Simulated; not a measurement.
# F12Y4, r2SCAN: a self-consistent calculation at fixed positions

Program: an electronic-structure code (development build), plane waves with its own PAW datasets. The cell is a slab in vacuum. It was generated, and needn't be a real material.

## Input

Lengths are in Å, energies in eV and positions fractional. Keys for the starting density, mixing and convergence are left out.

```yaml
crystal:
  lattice:
    - [9.398829, 0.0, 0.0]
    - [0.001164, 4.26814, 0.0]
    - [0.0, 0.0, 12.391303]
  atoms:
    - { symbol: F, position: [0.122776, 0.908397, 0.102696] }
    - { symbol: F, position: [0.645548, 0.453579, 0.076509] }
    - { symbol: F, position: [0.883308, 0.59361, 0.291772] }
    - { symbol: F, position: [0.413375, 0.07752, 0.269479] }
    - { symbol: "Y", position: [0.94751, 0.07588, 0.222905] }
    - { symbol: "Y", position: [0.33845, 0.546093, 0.313135] }
    - { symbol: "Y", position: [0.194096, 0.395799, 0.040939] }
    - { symbol: "Y", position: [0.568067, 0.905906, 0.133312] }
    - { symbol: F, position: [0.954364, 0.378539, 0.084529] }
    - { symbol: F, position: [0.804156, 0.897687, 0.098315] }
    - { symbol: F, position: [0.381917, 0.081912, 0.041271] }
    - { symbol: F, position: [0.385991, 0.62567, 0.143156] }
    - { symbol: F, position: [0.574968, 0.609818, 0.274589] }
    - { symbol: F, position: [0.708252, 0.099758, 0.270629] }
    - { symbol: F, position: [0.145791, 0.896829, 0.32386] }
    - { symbol: F, position: [0.151422, 0.393152, 0.229196] }
kpoints:
  mp_grid: { grid: [2, 4, 1], shift: [0.5, 0.0, 0.0] }
magnetization:
  spin_polarized: false
scf:
  occupations: { method: cold, width: 0.108 }
  lower_state_search: "off"
hamiltonian:
  pseudopotentials: { kind: paw }
  xc: r2scan
basis:
  ecutwfc: 500
```

## Result

- Free energy: -25182.8117 eV per cell, -1573.9257 eV per atom (its zero depends on the PAW datasets)
- Energy extrapolated to zero smearing: -25182.8117 eV per cell
- Valence electrons: 128
- k-points at the start of the run: 4
- Spin: not polarised

Electrons near each atom are the smooth valence density's integral over a sphere (radii in Å: F 0.96, Y 1.40). The spheres may overlap, only waves up to 11 Å⁻¹ are summed, and the values aren't ionic charges.

| Atom | Electrons |
|---|---|
| F 1 | 6.75 |
| F 2 | 6.73 |
| F 3 | 6.71 |
| F 4 | 6.78 |
| Y 5 | 8.83 |
| Y 6 | 8.83 |
| Y 7 | 8.65 |
| Y 8 | 9.00 |
| F 9 | 6.73 |
| F 10 | 6.77 |
| F 11 | 6.76 |
| F 12 | 6.83 |
| F 13 | 6.75 |
| F 14 | 6.74 |
| F 15 | 6.73 |
| F 16 | 6.79 |

Long-wave Fourier components of the smooth valence density, as its integral over the cell times exp(-iG·r), in electrons:

| h k l | d, Å | Re | Im |
|---|---|---|---|
| 0 0 1 | 12.391 | 42.2 | -93.0 |
| 1 0 0 | 9.399 | -2.50 | -9.54 |
| 1 0 1 | 7.488 | -4.23 | 0.09 |
| 1 0 -1 | 7.488 | 3.10 | -3.70 |
| 0 0 2 | 6.196 | -28.2 | -31.5 |
| 1 0 2 | 5.173 | 5.97 | -3.79 |
| 1 0 -2 | 5.173 | -3.56 | -3.47 |
| 2 0 0 | 4.699 | 0.29 | -0.22 |
| 2 0 1 | 4.394 | 1.34 | -5.80 |
| 2 0 -1 | 4.394 | -0.25 | 0.08 |
| 0 1 0 | 4.268 | 1.45 | 1.70 |
| 0 0 3 | 4.130 | 14.0 | -3.28 |
| 0 1 1 | 4.035 | 6.28 | -7.52 |
| 0 1 -1 | 4.035 | -3.14 | -3.45 |

This state isn't known to be the ground state.
